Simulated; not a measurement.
# Se2NdCs, PBE: a self-consistent calculation at fixed positions

Program: an electronic-structure code (development build), plane waves with its own PAW datasets. The cell is a known structure type with other elements put in, then strained and with its atoms displaced. It was generated, and needn't be a real material.

## Input

Lengths are in Å, energies in eV and positions fractional. Keys for the starting density, mixing and convergence are left out.

```yaml
crystal:
  lattice:
    - [2.188483, 3.813382, -0.149755]
    - [-2.131657, 3.780574, -0.141682]
    - [-0.033674, -2.838409, 8.130945]
  atoms:
    - { symbol: Se, position: [0.264386, 0.206913, 0.717748] }
    - { symbol: Se, position: [0.77529, 0.73553, 0.311839] }
    - { symbol: Nd, position: [0.496924, 0.487495, 0.493665] }
    - { symbol: Cs, position: [0.988029, 0.02619, 0.033982] }
kpoints:
  mp_grid: { grid: [5, 5, 3], shift: [0.0, 0.5, 0.5] }
magnetization:
  spin_polarized: true
scf:
  occupations: { method: fermi_dirac, width: 0.0711 }
hamiltonian:
  pseudopotentials: { kind: paw }
  xc: pbe
basis:
  ecutwfc: 420
```

## Result

- Free energy: -23946.2809 eV per cell, -5986.5702 eV per atom (its zero depends on the PAW datasets)
- Energy extrapolated to zero smearing: -23946.2766 eV per cell
- Valence electrons: 55
- k-points at the start of the run: 38
- Spin: collinear
- Total spin moment of the cell: about 3.0 μB

Electrons near each atom are the smooth valence density's integral over a sphere (radii in Å: Se 1.40, Nd 1.40, Cs 1.40). The spheres may overlap, only waves up to 11 Å⁻¹ are summed, and the values aren't ionic charges. The spin moments are the program's own, from other spheres that don't overlap.

| Atom | Electrons | Spin moment, μB |
|---|---|---|
| Se 1 | 15.02 | -0.08 |
| Se 2 | 15.18 | -0.05 |
| Nd 3 | 11.46 | 3.09 |
| Cs 4 | 6.74 | -0.01 |

Long-wave Fourier components of the smooth valence density, as its integral over the cell times exp(-iG·r), in electrons:

| h k l | d, Å | Re | Im |
|---|---|---|---|
| 0 0 1 | 8.016 | -13.7 | -1.19 |
| 0 0 2 | 4.008 | -7.98 | 2.70 |
| 1 1 -1 | 3.787 | 0.30 | 0.68 |
| 1 0 0 | 3.708 | -3.03 | 0.08 |
| 0 1 0 | 3.665 | -1.70 | -0.88 |
| 1 0 -1 | 3.646 | -11.7 | 1.78 |
| 0 1 -1 | 3.598 | -10.9 | -5.95 |
| 1 1 0 | 3.537 | -12.1 | -0.94 |
| 1 1 -2 | 3.322 | 31.1 | 6.35 |
| 1 0 1 | 3.141 | 31.0 | -4.66 |
| 0 1 1 | 3.120 | 30.6 | 1.45 |
| 1 0 -2 | 3.031 | 7.67 | 2.56 |
| 0 1 -2 | 2.998 | 6.14 | 4.56 |
| 1 1 1 | 2.871 | 5.10 | -1.96 |

This state isn't known to be the ground state. An open f shell has many self-consistent states, and a run often ends in a higher one.
